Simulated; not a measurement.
# Cl2O2Bi2, a composed functional: a self-consistent calculation at fixed positions

Program: an electronic-structure code (development build), plane waves with its own PAW datasets. The cell is a known structure type with other elements put in, at an estimated volume. It was generated, and needn't be a real material.

## Input

Lengths are in Å, energies in eV and positions fractional. Keys for the starting density, mixing and convergence are left out.

```yaml
crystal:
  lattice:
    - [4.073032, 0.0, 0.0]
    - [0.0, 4.073032, 0.0]
    - [0.0, 0.0, 6.90379]
  atoms:
    - { symbol: Cl, position: [0.0, 0.5, 0.635] }
    - { symbol: Cl, position: [0.5, 0.0, 0.365] }
    - { symbol: O, position: [0.0, 0.0, 0.0] }
    - { symbol: O, position: [0.5, 0.5, 0.0] }
    - { symbol: Bi, position: [0.0, 0.5, 0.18] }
    - { symbol: Bi, position: [0.5, 0.0, 0.82] }
kpoints:
  mp_grid: { grid: [3, 3, 2], shift: [0, 0, 0] }
magnetization:
  spin_polarized: false
scf:
  occupations: { method: fermi_dirac, width: 0.1163 }
hamiltonian:
  pseudopotentials: { kind: paw }
  xc:
    exchange: pbe
    correlation: pbe
    exx: [{ coeff: 0.215, omega: 0.861 }, { coeff: 0.075 }]
basis:
  ecutwfc: 420
```

## Result

The hybrid ran on the mesh above. Its free energy and density were then corrected to a 5×5×3 mesh, by adding the change that a PBE run showed between the two meshes.

- Free energy: -28093.4645 eV per cell, -4682.2441 eV per atom (its zero depends on the PAW datasets)
- Valence electrons: 56
- k-points at the start of the run: 6
- Spin: not polarised

Electrons near each atom are the smooth valence density's integral over a sphere (radii in Å: Cl 1.28, O 0.95, Bi 1.40). The spheres may overlap, only waves up to 11 Å⁻¹ are summed, and the values aren't ionic charges.

| Atom | Electrons |
|---|---|
| Cl 1 | 6.21 |
| Cl 2 | 6.21 |
| O 3 | 5.63 |
| O 4 | 5.63 |
| Bi 5 | 12.47 |
| Bi 6 | 12.47 |

Long-wave Fourier components of the smooth valence density, as its integral over the cell times exp(-iG·r), in electrons:

| h k l | d, Å | Re | Im |
|---|---|---|---|
| 0 0 1 | 6.904 | 14.2 | 0.00 |
| 0 1 1 | 3.508 | 0.00 | 9.87 |
| 0 1 -1 | 3.508 | 0.00 | -9.87 |
| 1 0 1 | 3.508 | 0.00 | -9.87 |
| 1 0 -1 | 3.508 | 0.00 | 9.87 |
| 0 0 2 | 3.452 | -2.68 | 0.00 |
| 1 1 0 | 2.880 | -12.8 | 0.00 |
| 1 -1 0 | 2.880 | -12.8 | 0.00 |
| 1 1 1 | 2.658 | 6.33 | 0.00 |
| 1 1 -1 | 2.658 | 6.33 | 0.00 |
| 1 -1 1 | 2.658 | 6.33 | 0.00 |
| 1 -1 -1 | 2.658 | 6.33 | 0.00 |
| 0 1 2 | 2.633 | 0.00 | 16.0 |
| 0 1 -2 | 2.633 | 0.00 | -16.0 |

This state isn't known to be the ground state.
